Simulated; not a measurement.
# Li8Zn4Si4, PBE: a self-consistent calculation at fixed positions

Program: an electronic-structure code (development build), plane waves with its own PAW datasets. The cell is strained, with displaced atoms. It was generated, and needn't be a real material.

## Input

Lengths are in Å, energies in eV and positions fractional. Keys for the starting density, mixing and convergence are left out.

```yaml
crystal:
  lattice:
    - [4.312554, 0.007241, 0.018267]
    - [-2.150006, 3.757109, -0.019324]
    - [0.070747, -0.045569, 16.810603]
  atoms:
    - { symbol: Li, position: [0.321644, 0.676053, 0.046124] }
    - { symbol: Li, position: [0.677487, 0.360865, 0.957262] }
    - { symbol: Zn, position: [0.99022, 7.8e-05, 0.384839] }
    - { symbol: Zn, position: [0.023028, 0.994122, 0.612672] }
    - { symbol: Li, position: [0.333637, 0.672671, 0.543086] }
    - { symbol: Li, position: [0.656052, 0.316988, 0.453982] }
    - { symbol: Zn, position: [0.994654, 0.036797, 0.130507] }
    - { symbol: Zn, position: [0.990551, 0.98537, 0.863812] }
    - { symbol: Si, position: [0.360091, 0.697749, 0.870702] }
    - { symbol: Si, position: [0.654614, 0.331552, 0.127963] }
    - { symbol: Li, position: [0.344921, 0.669336, 0.713295] }
    - { symbol: Li, position: [0.654406, 0.334106, 0.292766] }
    - { symbol: Li, position: [0.334053, 0.658337, 0.207811] }
    - { symbol: Li, position: [0.666027, 0.329508, 0.793562] }
    - { symbol: Si, position: [0.322759, 0.663897, 0.372908] }
    - { symbol: Si, position: [0.639559, 0.316326, 0.631521] }
kpoints:
  mp_grid: { grid: [5, 5, 1], shift: [0.0, 0.0, 0.0] }
magnetization:
  spin_polarized: false
scf:
  occupations: { method: fermi_dirac }
  lower_state_search: "off"
hamiltonian:
  pseudopotentials: { kind: paw }
  xc: pbe
basis:
  ecutwfc: 420
```

## Result

- Free energy: -17460.7350 eV per cell, -1091.2959 eV per atom (its zero depends on the PAW datasets)
- Energy extrapolated to zero smearing: -17460.7079 eV per cell
- Valence electrons: 88
- k-points at the start of the run: 13
- Spin: not polarised

Electrons near each atom are the smooth valence density's integral over a sphere (radii in Å: Li 1.40, Zn 1.40, Si 1.40). The spheres may overlap, only waves up to 11 Å⁻¹ are summed, and the values aren't ionic charges.

| Atom | Electrons |
|---|---|
| Li 1 | 2.61 |
| Li 2 | 2.59 |
| Zn 3 | 11.30 |
| Zn 4 | 11.30 |
| Li 5 | 2.67 |
| Li 6 | 2.68 |
| Zn 7 | 11.32 |
| Zn 8 | 11.32 |
| Si 9 | 3.30 |
| Si 10 | 3.29 |
| Li 11 | 2.65 |
| Li 12 | 2.64 |
| Li 13 | 2.70 |
| Li 14 | 2.73 |
| Si 15 | 3.29 |
| Si 16 | 3.28 |

Long-wave Fourier components of the smooth valence density, as its integral over the cell times exp(-iG·r), in electrons:

| h k l | d, Å | Re | Im |
|---|---|---|---|
| 0 0 1 | 16.810 | -1.90 | 0.15 |
| 0 0 2 | 8.405 | -0.15 | 0.17 |
| 0 0 3 | 5.603 | -5.77 | -1.22 |
| 0 0 4 | 4.202 | -38.3 | -2.04 |
| 0 1 0 | 3.761 | 25.8 | -0.77 |
| 1 0 0 | 3.747 | 24.7 | -0.13 |
| 1 -1 0 | 3.736 | 25.2 | 0.67 |
| 0 1 -1 | 3.674 | 0.49 | -1.40 |
| 0 1 1 | 3.666 | -4.75 | -0.05 |
| 1 0 1 | 3.660 | -0.52 | 1.19 |
| 1 -1 1 | 3.655 | 1.72 | 2.33 |
| 1 0 -1 | 3.653 | -2.07 | 1.75 |
| 1 -1 -1 | 3.639 | -5.02 | 1.87 |
| 0 1 -2 | 3.440 | 2.06 | 0.16 |

This state isn't known to be the ground state.
